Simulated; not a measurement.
# Pb2Cd2Li3C, r2SCAN: a self-consistent calculation at fixed positions

Program: an electronic-structure code (development build), plane waves with its own PAW datasets. The cell is a crystal's, with a point defect. It was generated, and needn't be a real material.

## Input

Lengths are in Å, energies in eV and positions fractional. Keys for the starting density, mixing and convergence are left out.

```yaml
crystal:
  lattice:
    - [-3.334724, -0.002207, 3.28624]
    - [3.353965, 0.019325, 3.305481]
    - [0.021532, 6.599621, 0.017117]
  atoms:
    - { symbol: Pb, position: [0.97723, 0.980375, 0.516942] }
    - { symbol: Pb, position: [0.515969, 0.462513, 0.013165] }
    - { symbol: Cd, position: [0.045194, 0.000778, 0.002496] }
    - { symbol: Cd, position: [0.471764, 0.508654, 0.499502] }
    - { symbol: Li, position: [0.98135, 0.50336, 0.245288] }
    - { symbol: C, position: [0.466326, 0.999119, 0.746202] }
    - { symbol: Li, position: [0.002503, 0.542449, 0.715554] }
    - { symbol: Li, position: [0.497795, 0.992208, 0.274391] }
kpoints:
  mp_grid: { grid: [4, 4, 3], shift: [0.0, 0.0, 0.5] }
magnetization:
  spin_polarized: false
scf:
  occupations: { method: cold, width: 0.036 }
  lower_state_search: "off"
hamiltonian:
  pseudopotentials: { kind: paw }
  xc: r2scan
basis:
  ecutwfc: 500
```

## Result

- Free energy: -41241.4285 eV per cell, -5155.1786 eV per atom (its zero depends on the PAW datasets)
- Energy extrapolated to zero smearing: -41241.4285 eV per cell
- Valence electrons: 81
- k-points at the start of the run: 26
- Spin: not polarised

Electrons near each atom are the smooth valence density's integral over a sphere (radii in Å: Pb 1.40, Cd 1.40, Li 1.40, C 1.06). The spheres may overlap, only waves up to 11 Å⁻¹ are summed, and the values aren't ionic charges.

| Atom | Electrons |
|---|---|
| Pb 1 | 12.13 |
| Pb 2 | 12.08 |
| Cd 3 | 18.73 |
| Cd 4 | 18.75 |
| Li 5 | 2.84 |
| C 6 | 3.17 |
| Li 7 | 2.87 |
| Li 8 | 2.76 |

Long-wave Fourier components of the smooth valence density, as its integral over the cell times exp(-iG·r), in electrons:

| h k l | d, Å | Re | Im |
|---|---|---|---|
| 0 0 1 | 6.599 | -0.94 | 0.88 |
| 0 1 0 | 4.708 | 1.17 | 0.47 |
| 1 0 0 | 4.681 | -1.24 | -5.53 |
| 0 1 1 | 3.848 | 11.9 | -1.82 |
| 1 0 -1 | 3.820 | 10.9 | -2.64 |
| 0 1 -1 | 3.818 | 13.4 | -6.85 |
| 1 0 1 | 3.817 | 12.3 | -1.26 |
| 1 -1 0 | 3.344 | 35.7 | -4.45 |
| 0 0 2 | 3.300 | 36.7 | -3.93 |
| 1 1 0 | 3.296 | 35.7 | 0.67 |
| 1 -1 -1 | 2.991 | -0.35 | -8.89 |
| 1 -1 1 | 2.975 | 0.57 | -9.68 |
| 1 1 1 | 2.955 | -0.09 | -6.92 |
| 1 1 -1 | 2.942 | 0.90 | -6.04 |

This state isn't known to be the ground state.
